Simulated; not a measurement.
# Cu2Bi4S8Na2, a composed functional +U: a self-consistent calculation at fixed positions

Program: an electronic-structure code (development build), plane waves with its own PAW datasets. The cell is a known structure type with other elements put in, at an estimated volume. It was generated, and needn't be a real material.

## Input

Lengths are in Å, energies in eV and positions fractional. Keys for the starting density, mixing and convergence are left out.

```yaml
crystal:
  lattice:
    - [3.88133262, 0.0, 0.0]
    - [1.94066631, -6.6354566, 0.0]
    - [0.0, 0.0, -13.74218914]
  atoms:
    - { symbol: Cu, position: [0.1484, 0.7032, 0.5202] }
    - { symbol: Cu, position: [0.8516, 0.2968, 0.0202] }
    - { symbol: Bi, position: [0.38567, 0.22866, 0.82351] }
    - { symbol: Bi, position: [0.61433, 0.77134, 0.32351] }
    - { symbol: S, position: [0.2556, 0.4888, 0.368] }
    - { symbol: S, position: [0.7444, 0.5112, 0.868] }
    - { symbol: S, position: [0.2681, 0.4638, 0.637] }
    - { symbol: S, position: [0.7319, 0.5362, 0.137] }
    - { symbol: Bi, position: [0.65449, 0.69102, 0.70689] }
    - { symbol: Bi, position: [0.34551, 0.30898, 0.20689] }
    - { symbol: S, position: [0.0168, 0.9664, 0.7745] }
    - { symbol: S, position: [0.9832, 0.0336, 0.2745] }
    - { symbol: Na, position: [0.1122, 0.7756, 0.9955] }
    - { symbol: Na, position: [0.8878, 0.2244, 0.4955] }
    - { symbol: S, position: [0.4318, 0.1364, 0.0001] }
    - { symbol: S, position: [0.5682, 0.8636, 0.5001] }
kpoints:
  mp_grid: { grid: [5, 3, 2], shift: [0.0, 0.5, 0.5] }
magnetization:
  spin_polarized: false
scf:
  occupations: { method: fermi_dirac }
  lower_state_search: "off"
hamiltonian:
  pseudopotentials: { kind: paw }
  xc: { exchange: r2scan, correlation: pbesol }
  hubbard:
    projectors: all-electron-ortho-atomic
    sites: [{ species: Cu, l: d, u_eff: 1.44 }]
basis:
  ecutwfc: 500
```

## Result

- Free energy: -73233.6165 eV per cell, -4577.1010 eV per atom (its zero depends on the PAW datasets)
- Energy extrapolated to zero smearing: -73233.6163 eV per cell
- Valence electrons: 164
- k-points at the start of the run: 8
- Spin: not polarised

Electrons near each atom are the smooth valence density's integral over a sphere (radii in Å: Cu 1.40, Bi 1.40, S 1.32, Na 1.40). The spheres may overlap, only waves up to 11 Å⁻¹ are summed, and the values aren't ionic charges.

| Atom | Electrons |
|---|---|
| Cu 1 | 18.90 |
| Cu 2 | 18.90 |
| Bi 3 | 12.72 |
| Bi 4 | 12.72 |
| S 5 | 5.48 |
| S 6 | 5.48 |
| S 7 | 5.48 |
| S 8 | 5.48 |
| Bi 9 | 12.74 |
| Bi 10 | 12.74 |
| S 11 | 5.41 |
| S 12 | 5.41 |
| Na 13 | 8.13 |
| Na 14 | 8.13 |
| S 15 | 5.57 |
| S 16 | 5.57 |

Eigenvalues of the Hubbard occupation matrices (for one spin):

- Cu 1 3d: 0.97 0.98 0.98 0.99 0.99
- Cu 2 3d: 0.97 0.98 0.98 0.99 0.99

Long-wave Fourier components of the smooth valence density, as its integral over the cell times exp(-iG·r), in electrons:

| h k l | d, Å | Re | Im |
|---|---|---|---|
| 0 0 2 | 6.871 | 11.6 | 2.40 |
| 0 1 0 | 6.636 | -16.9 | 0.00 |
| 0 1 1 | 5.975 | -5.87 | -39.8 |
| 0 1 -1 | 5.975 | 5.87 | -39.8 |
| 0 1 2 | 4.773 | -2.28 | 11.5 |
| 0 1 -2 | 4.773 | -2.28 | -11.5 |
| 0 1 3 | 3.770 | -2.00 | 9.45 |
| 0 1 -3 | 3.770 | 2.00 | 9.45 |
| 1 0 0 | 3.725 | 4.32 | 0.00 |
| 1 1 0 | 3.725 | 4.32 | 0.00 |
| 1 0 1 | 3.595 | 0.54 | 12.4 |
| 1 0 -1 | 3.595 | -0.54 | 12.4 |
| 1 1 1 | 3.595 | -0.54 | -12.4 |
| 1 1 -1 | 3.595 | 0.54 | -12.4 |

This state isn't known to be the ground state.
